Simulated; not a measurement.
# GeH3, r2SCAN: a self-consistent calculation at fixed positions

Program: an electronic-structure code (development build), plane waves with its own PAW datasets. The system is an isolated atom, molecule or cluster in a periodic box.

## Input

Lengths are in Å, energies in eV and positions fractional. Keys for the starting density, mixing and convergence are left out.

```yaml
crystal:
  lattice:
    - [10.773804, 0.0, 0.0]
    - [0.0, 9.881382, 0.0]
    - [0.0, 0.0, 10.401915]
  atoms:
    - { symbol: Ge, position: [0.536744941, 0.436249641, 0.535323512], spin: 1.0 }
    - { symbol: H, position: [0.406253741, 0.421350332, 0.527198666], spin: 0.0 }
    - { symbol: H, position: [0.593746259, 0.423429805, 0.40582961], spin: 0.0 }
    - { symbol: H, position: [0.570155138, 0.578649668, 0.59417039], spin: 0.0 }
kpoints:
  mp_grid: { grid: [1, 1, 1], shift: [0.0, 0.0, 0.0] }
magnetization:
  spin_polarized: true
scf:
  occupations: { method: fermi_dirac }
hamiltonian:
  pseudopotentials: { kind: paw }
  xc: r2scan
basis:
  ecutwfc: 500
```

## Result

- Free energy: -4348.6129 eV per cell, -1087.1532 eV per atom (its zero depends on the PAW datasets)
- Energy extrapolated to zero smearing: -4348.6129 eV per cell
- Valence electrons: 17
- k-points at the start of the run: 1
- Spin: collinear
- Total spin moment of the cell: about 1.0 μB

Electrons near each atom are the smooth valence density's integral over a sphere (radii in Å: Ge 1.40, H 0.66). The spheres may overlap, only waves up to 11 Å⁻¹ are summed, and the values aren't ionic charges. The spin moments are the program's own, from other spheres that don't overlap.

| Atom | Electrons | Spin moment, μB |
|---|---|---|
| Ge 1 | 13.40 | 0.03 |
| H 2 | 0.76 | 0.01 |
| H 3 | 0.71 | 0.01 |
| H 4 | 0.66 | 0.02 |

Long-wave Fourier components of the smooth valence density, as its integral over the cell times exp(-iG·r), in electrons:

| h k l | d, Å | Re | Im |
|---|---|---|---|
| 1 0 0 | 10.774 | -15.6 | 3.51 |
| 0 0 1 | 10.402 | -15.7 | 3.13 |
| 0 1 0 | 9.881 | -14.9 | -5.65 |
| 1 0 1 | 7.483 | 13.9 | -6.11 |
| 1 0 -1 | 7.483 | 14.9 | -0.20 |
| 1 1 0 | 7.282 | 14.7 | 2.13 |
| 1 -1 0 | 7.282 | 12.7 | -8.30 |
| 0 1 1 | 7.164 | 14.5 | 2.57 |
| 0 1 -1 | 7.164 | 13.1 | 8.06 |
| 1 1 1 | 5.966 | -13.8 | 0.43 |
| 1 1 -1 | 5.966 | -13.4 | -4.72 |
| 1 -1 1 | 5.966 | -10.7 | 10.3 |
| 1 -1 -1 | 5.966 | -13.0 | 5.08 |
| 2 0 0 | 5.387 | 12.1 | -6.13 |

This state isn't known to be the ground state.
